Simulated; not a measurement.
# Na2Ta2P2F10, r2SCAN: a self-consistent calculation at fixed positions

Program: an electronic-structure code (development build), plane waves with its own PAW datasets. The cell is a known structure type with other elements put in, then strained and with its atoms displaced. It was generated, and needn't be a real material.

## Input

Lengths are in Å, energies in eV and positions fractional. Keys for the starting density, mixing and convergence are left out.

```yaml
crystal:
  lattice:
    - [3.592467, 4.758674, 0.029486]
    - [3.620163, -4.779924, 0.113695]
    - [3.140868, 0.053781, -6.936161]
  atoms:
    - { symbol: Na, position: [0.306781, 0.678053, 0.244313] }
    - { symbol: Na, position: [0.686557, 0.332043, 0.742207] }
    - { symbol: Ta, position: [0.014014, 0.017786, 0.988229] }
    - { symbol: Ta, position: [0.996609, 0.980542, 0.51474] }
    - { symbol: P, position: [0.330317, 0.691138, 0.72579] }
    - { symbol: P, position: [0.677909, 0.308002, 0.25565] }
    - { symbol: F, position: [0.078284, 0.9335, 0.216997] }
    - { symbol: F, position: [0.932219, 0.056808, 0.745506] }
    - { symbol: F, position: [0.644814, 0.764145, 0.580266] }
    - { symbol: F, position: [0.245153, 0.373907, 0.902696] }
    - { symbol: F, position: [0.338533, 0.238426, 0.422288] }
    - { symbol: F, position: [0.755746, 0.627935, 0.078148] }
    - { symbol: F, position: [0.29938, 0.875581, 0.889103] }
    - { symbol: F, position: [0.094887, 0.671828, 0.620842] }
    - { symbol: F, position: [0.683648, 0.100529, 0.116383] }
    - { symbol: F, position: [0.899563, 0.31584, 0.377772] }
kpoints:
  mp_grid: { grid: [4, 4, 3], shift: [0.0, 0.0, 0.5] }
magnetization:
  spin_polarized: false
scf:
  occupations: { method: fermi_dirac }
  lower_state_search: "off"
hamiltonian:
  pseudopotentials: { kind: paw }
  xc: r2scan
basis:
  ecutwfc: 500
```

## Result

- Free energy: -32473.0081 eV per cell, -2029.5630 eV per atom (its zero depends on the PAW datasets)
- Energy extrapolated to zero smearing: -32472.7458 eV per cell
- Valence electrons: 124
- k-points at the start of the run: 26
- Spin: not polarised

Electrons near each atom are the smooth valence density's integral over a sphere (radii in Å: Na 1.40, Ta 1.40, P 1.39, F 0.96). The spheres may overlap, only waves up to 11 Å⁻¹ are summed, and the values aren't ionic charges.

| Atom | Electrons |
|---|---|
| Na 1 | 8.17 |
| Na 2 | 8.16 |
| Ta 3 | 11.61 |
| Ta 4 | 11.59 |
| P 5 | 5.54 |
| P 6 | 5.19 |
| F 7 | 6.84 |
| F 8 | 6.87 |
| F 9 | 6.83 |
| F 10 | 6.78 |
| F 11 | 6.77 |
| F 12 | 6.73 |
| F 13 | 6.77 |
| F 14 | 6.81 |
| F 15 | 6.77 |
| F 16 | 6.76 |

Long-wave Fourier components of the smooth valence density, as its integral over the cell times exp(-iG·r), in electrons:

| h k l | d, Å | Re | Im |
|---|---|---|---|
| 0 0 1 | 6.996 | 0.35 | 2.45 |
| 0 1 0 | 5.476 | 18.6 | 1.24 |
| 1 0 0 | 5.412 | 21.7 | -1.66 |
| 1 0 1 | 5.196 | -2.13 | 0.07 |
| 0 1 1 | 5.178 | 1.70 | -0.02 |
| 1 -1 0 | 4.769 | 9.51 | -0.65 |
| 1 -1 1 | 3.973 | -2.34 | 2.49 |
| 1 -1 -1 | 3.908 | 1.75 | -3.55 |
| 0 1 -1 | 3.773 | 4.74 | 0.02 |
| 1 0 -1 | 3.724 | -2.09 | -2.80 |
| 1 1 1 | 3.594 | 2.57 | -0.95 |
| 1 0 2 | 3.518 | 29.7 | -0.98 |
| 0 0 2 | 3.498 | -0.15 | -4.25 |
| 0 1 2 | 3.490 | 32.4 | -1.77 |

This state isn't known to be the ground state.
